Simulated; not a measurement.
# Ba4Cd4As6, a composed functional: a self-consistent calculation at fixed positions

Program: an electronic-structure code (development build), plane waves with its own PAW datasets. The cell is strained, with displaced atoms. It was generated, and needn't be a real material.

## Input

Lengths are in Å, energies in eV and positions fractional. Keys for the starting density, mixing and convergence are left out.

```yaml
crystal:
  lattice:
    - [-0.049919, 4.526717, -0.007089]
    - [8.314074, -2.357702, 0.19421]
    - [-1.215811, 2.290252, -10.157525]
  atoms:
    - { symbol: Ba, position: [0.2335, 0.855909, 0.322306] }
    - { symbol: Ba, position: [0.6611, 0.148289, 0.649162] }
    - { symbol: Ba, position: [0.358191, 0.706156, 0.968468] }
    - { symbol: Ba, position: [0.590622, 0.224659, 0.045832] }
    - { symbol: Cd, position: [0.020324, 0.695446, 0.674511] }
    - { symbol: Cd, position: [0.997915, 0.256006, 0.301993] }
    - { symbol: Cd, position: [0.406765, 0.486102, 0.634738] }
    - { symbol: Cd, position: [0.649512, 0.539206, 0.341905] }
    - { symbol: As, position: [0.052743, 0.970389, 0.870436] }
    - { symbol: As, position: [0.892464, 0.970776, 0.1198] }
    - { symbol: As, position: [0.166568, 0.482796, 0.172153] }
    - { symbol: As, position: [0.825815, 0.507784, 0.793424] }
    - { symbol: As, position: [0.401151, 0.259936, 0.466155] }
    - { symbol: As, position: [0.722645, 0.799128, 0.554778] }
kpoints:
  mp_grid: { grid: [4, 3, 2], shift: [0.5, 0.0, 0.5] }
magnetization:
  spin_polarized: false
scf:
  occupations: { method: cold, width: 0.0711 }
  lower_state_search: "off"
hamiltonian:
  pseudopotentials: { kind: paw }
  xc: { exchange: r2scan, correlation: pbesol }
basis:
  ecutwfc: 500
```

## Result

- Free energy: -86236.9749 eV per cell, -6159.7839 eV per atom (its zero depends on the PAW datasets)
- Energy extrapolated to zero smearing: -86236.9749 eV per cell
- Valence electrons: 210
- k-points at the start of the run: 12
- Spin: not polarised

Electrons near each atom are the smooth valence density's integral over a sphere (radii in Å: Ba 1.40, Cd 1.40, As 1.40). The spheres may overlap, only waves up to 11 Å⁻¹ are summed, and the values aren't ionic charges.

| Atom | Electrons |
|---|---|
| Ba 1 | 7.43 |
| Ba 2 | 7.43 |
| Ba 3 | 7.42 |
| Ba 4 | 7.40 |
| Cd 5 | 19.23 |
| Cd 6 | 18.84 |
| Cd 7 | 18.94 |
| Cd 8 | 18.72 |
| As 9 | 14.08 |
| As 10 | 14.18 |
| As 11 | 14.31 |
| As 12 | 14.65 |
| As 13 | 14.36 |
| As 14 | 14.24 |

Long-wave Fourier components of the smooth valence density, as its integral over the cell times exp(-iG·r), in electrons:

| h k l | d, Å | Re | Im |
|---|---|---|---|
| 0 0 1 | 10.124 | -26.5 | -0.76 |
| 0 1 0 | 8.209 | -31.6 | 5.26 |
| 0 1 -1 | 6.861 | 55.2 | 5.70 |
| 0 1 1 | 5.982 | -5.15 | -2.01 |
| 0 0 2 | 5.062 | -23.5 | -13.8 |
| 0 1 -2 | 4.605 | 13.1 | -5.75 |
| 1 -1 1 | 4.324 | 12.2 | 6.02 |
| 1 0 0 | 4.273 | 19.4 | 9.03 |
| 1 -1 0 | 4.254 | 31.8 | -7.86 |
| 1 0 1 | 4.213 | 21.3 | -7.82 |
| 0 2 0 | 4.104 | 13.5 | 0.54 |
| 0 1 2 | 4.063 | 42.7 | 4.87 |
| 0 2 -1 | 4.003 | 18.9 | -3.36 |
| 1 -1 2 | 3.747 | 45.9 | 4.04 |

This state isn't known to be the ground state.
